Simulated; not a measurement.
# Ni3Se2Cd2, PBE: a self-consistent calculation at fixed positions

Program: an electronic-structure code (development build), plane waves with its own PAW datasets. The cell is a known structure type with other elements put in, then strained and with its atoms displaced. It was generated, and needn't be a real material.

## Input

Lengths are in Å, energies in eV and positions fractional. Keys for the starting density, mixing and convergence are left out.

```yaml
crystal:
  lattice:
    - [2.904372, 4.637831, 0.10919]
    - [-2.550856, 4.433728, 0.145882]
    - [-0.148947, -2.898996, 4.513484]
  atoms:
    - { symbol: Ni, position: [0.009966, 0.970746, 0.489091] }
    - { symbol: Ni, position: [0.523676, 0.008536, 0.518111] }
    - { symbol: Ni, position: [0.043333, 0.471057, 0.506256] }
    - { symbol: Se, position: [0.283809, 0.292548, 0.832199] }
    - { symbol: Se, position: [0.701162, 0.715089, 0.148799] }
    - { symbol: Cd, position: [0.498039, 0.4819, 0.504196] }
    - { symbol: Cd, position: [0.981047, 0.97226, 0.958616] }
kpoints:
  mp_grid: { grid: [4, 4, 4], shift: [0.5, 0.0, 0.5] }
magnetization:
  spin_polarized: false
scf:
  occupations: { method: fermi_dirac }
  lower_state_search: "off"
hamiltonian:
  pseudopotentials: { kind: paw }
  xc: pbe
basis:
  ecutwfc: 420
```

## Result

- Free energy: -44966.4394 eV per cell, -6423.7771 eV per atom (its zero depends on the PAW datasets)
- Energy extrapolated to zero smearing: -44966.3851 eV per cell
- Valence electrons: 126
- k-points at the start of the run: 32
- Spin: not polarised

Electrons near each atom are the smooth valence density's integral over a sphere (radii in Å: Ni 1.38, Se 1.40, Cd 1.40). The spheres may overlap, only waves up to 11 Å⁻¹ are summed, and the values aren't ionic charges.

| Atom | Electrons |
|---|---|
| Ni 1 | 17.92 |
| Ni 2 | 18.15 |
| Ni 3 | 18.46 |
| Se 4 | 15.74 |
| Se 5 | 15.30 |
| Cd 6 | 18.87 |
| Cd 7 | 18.79 |

Long-wave Fourier components of the smooth valence density, as its integral over the cell times exp(-iG·r), in electrons:

| h k l | d, Å | Re | Im |
|---|---|---|---|
| 0 0 1 | 4.593 | -33.4 | 6.90 |
| 1 0 0 | 4.580 | 8.44 | -1.46 |
| 0 1 0 | 4.342 | 9.15 | 0.31 |
| 1 1 -1 | 4.226 | 13.7 | -4.85 |
| 1 0 -1 | 3.927 | -7.43 | 3.68 |
| 1 1 0 | 3.881 | -6.45 | 12.2 |
| 0 1 -1 | 3.704 | -7.92 | 3.42 |
| 1 0 1 | 2.825 | 25.7 | 6.70 |
| 0 1 1 | 2.795 | 25.8 | 7.80 |
| 2 1 -1 | 2.727 | 31.5 | 3.25 |
| 1 -1 0 | 2.721 | 33.2 | 3.28 |
| 1 1 -2 | 2.669 | 27.2 | -2.51 |
| 1 2 -1 | 2.555 | 30.0 | -1.93 |
| 1 1 1 | 2.414 | -6.40 | -4.18 |

This state isn't known to be the ground state.
